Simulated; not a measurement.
# TiN2Be2, HSE06: a self-consistent calculation at fixed positions

Program: an electronic-structure code (development build), plane waves with its own PAW datasets. The cell is a known structure type with other elements put in, at an estimated volume. It was generated, and needn't be a real material.

## Input

Lengths are in Å, energies in eV and positions fractional. Keys for the starting density, mixing and convergence are left out.

```yaml
crystal:
  lattice:
    - [1.466574, 2.540176, 0.0]
    - [-1.466574, 2.540176, 0.0]
    - [0.0, 0.0, 5.049861]
  atoms:
    - { symbol: Ti, position: [0.0, 0.0, 0.0], spin: 1.0 }
    - { symbol: "N", position: [0.33333, 0.33334, 0.2759] }
    - { symbol: "N", position: [0.66667, 0.66666, 0.7241] }
    - { symbol: Be, position: [0.33333, 0.33334, 0.622] }
    - { symbol: Be, position: [0.66667, 0.66666, 0.378] }
kpoints:
  mp_grid: { grid: [7, 7, 4], shift: [0, 0, 0] }
magnetization:
  spin_polarized: true
scf:
  occupations: { method: cold, width: 0.048 }
hamiltonian:
  pseudopotentials: { kind: paw }
  xc: hse06
basis:
  ecutwfc: 420
```

## Result

- Free energy: -3457.8535 eV per cell, -691.5707 eV per atom (its zero depends on the PAW datasets)
- Energy extrapolated to zero smearing: -3457.8534 eV per cell
- Valence electrons: 26
- k-points at the start of the run: 28
- Spin: collinear
- Total spin moment of the cell: about -0.1 μB

Electrons near each atom are the smooth valence density's integral over a sphere (radii in Å: Ti 1.40, N 1.02, Be 1.31). The spheres may overlap, only waves up to 11 Å⁻¹ are summed, and the values aren't ionic charges. The spin moments are the program's own, from other spheres that don't overlap.

| Atom | Electrons | Spin moment, μB |
|---|---|---|
| Ti 1 | 11.52 | -0.07 |
| N 2 | 5.19 | -0.01 |
| N 3 | 5.19 | -0.01 |
| Be 4 | 3.76 | 0.00 |
| Be 5 | 3.76 | 0.00 |

Long-wave Fourier components of the smooth valence density, as its integral over the cell times exp(-iG·r), in electrons:

| h k l | d, Å | Re | Im |
|---|---|---|---|
| 0 0 1 | 5.050 | 6.53 | 0.00 |
| 1 1 0 | 2.540 | 2.97 | 0.00 |
| 0 1 0 | 2.540 | 2.97 | 0.00 |
| 1 0 0 | 2.540 | 2.97 | 0.00 |
| 0 0 2 | 2.525 | 0.69 | 0.00 |
| 1 1 1 | 2.269 | 10.4 | 0.00 |
| 1 1 -1 | 2.269 | 2.08 | 0.00 |
| 0 1 1 | 2.269 | 2.08 | 0.00 |
| 0 1 -1 | 2.269 | 10.4 | 0.00 |
| 1 0 1 | 2.269 | 2.08 | 0.00 |
| 1 0 -1 | 2.269 | 10.4 | 0.00 |
| 1 1 2 | 1.791 | 4.69 | 0.00 |
| 1 1 -2 | 1.791 | 6.60 | 0.00 |
| 0 1 2 | 1.791 | 6.60 | 0.00 |

This state isn't known to be the ground state. A hybrid can settle in a wrong state on a partly filled d or f shell, so these values are doubtful.
